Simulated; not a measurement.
# Bi2K6, a composed functional: a self-consistent calculation at fixed positions

Program: an electronic-structure code (development build), plane waves with its own PAW datasets. The cell matches entry 1010295 of the Crystallography Open Database, at 1.026 times its volume per atom.

## Input

Lengths are in Å, energies in eV and positions fractional. Keys for the starting density, mixing and convergence are left out.

```yaml
crystal:
  lattice:
    - [3.115528, 5.396248, 0.0]
    - [-3.115528, 5.396248, 0.0]
    - [0.0, 0.0, 11.026892]
  atoms:
    - { symbol: Bi, position: [0.3333, 0.3334, 0.25] }
    - { symbol: Bi, position: [0.6666, 0.6667, 0.75] }
    - { symbol: K, position: [0.0, 0.0, 0.25] }
    - { symbol: K, position: [0.0, 0.0, 0.75] }
    - { symbol: K, position: [0.3333, 0.3334, 0.583] }
    - { symbol: K, position: [0.6666, 0.6667, 0.083] }
    - { symbol: K, position: [0.3333, 0.3334, 0.917] }
    - { symbol: K, position: [0.6667, 0.6667, 0.417] }
kpoints:
  mp_grid: { grid: [4, 4, 2], shift: [0.0, 0.0, 0.5] }
magnetization:
  spin_polarized: false
scf:
  occupations: { method: gaussian, width: 0.0127 }
  lower_state_search: "off"
hamiltonian:
  pseudopotentials: { kind: paw }
  xc: { exchange: pbe, correlation: pbe }
basis:
  ecutwfc: 420
```

## Result

- Free energy: -34022.8952 eV per cell, -4252.8619 eV per atom (its zero depends on the PAW datasets)
- Energy extrapolated to zero smearing: -34022.8952 eV per cell
- Valence electrons: 84
- k-points at the start of the run: 16
- Spin: not polarised

Electrons near each atom are the smooth valence density's integral over a sphere (radii in Å: Bi 1.40, K 1.40). The spheres may overlap, only waves up to 11 Å⁻¹ are summed, and the values aren't ionic charges.

| Atom | Electrons |
|---|---|
| Bi 1 | 12.87 |
| Bi 2 | 12.87 |
| K 3 | 7.84 |
| K 4 | 7.84 |
| K 5 | 7.82 |
| K 6 | 7.82 |
| K 7 | 7.82 |
| K 8 | 7.82 |

Long-wave Fourier components of the smooth valence density, as its integral over the cell times exp(-iG·r), in electrons:

| h k l | d, Å | Re | Im |
|---|---|---|---|
| 0 0 2 | 5.513 | -24.9 | 0.00 |
| 0 1 0 | 5.396 | -12.4 | 0.01 |
| 1 0 0 | 5.396 | -12.4 | -0.01 |
| 1 1 0 | 5.396 | -12.4 | 0.00 |
| 0 1 1 | 4.847 | -8.45 | 0.00 |
| 0 1 -1 | 4.847 | 8.45 | 0.00 |
| 1 0 1 | 4.847 | -8.46 | -0.01 |
| 1 0 -1 | 4.847 | 8.45 | 0.00 |
| 1 1 1 | 4.847 | 8.46 | 0.00 |
| 1 1 -1 | 4.847 | -8.45 | 0.00 |
| 0 1 2 | 3.857 | -8.34 | 0.00 |
| 0 1 -2 | 3.857 | -8.34 | 0.00 |
| 1 0 2 | 3.857 | -8.35 | 0.00 |
| 1 0 -2 | 3.857 | -8.34 | 0.00 |

This state isn't known to be the ground state.
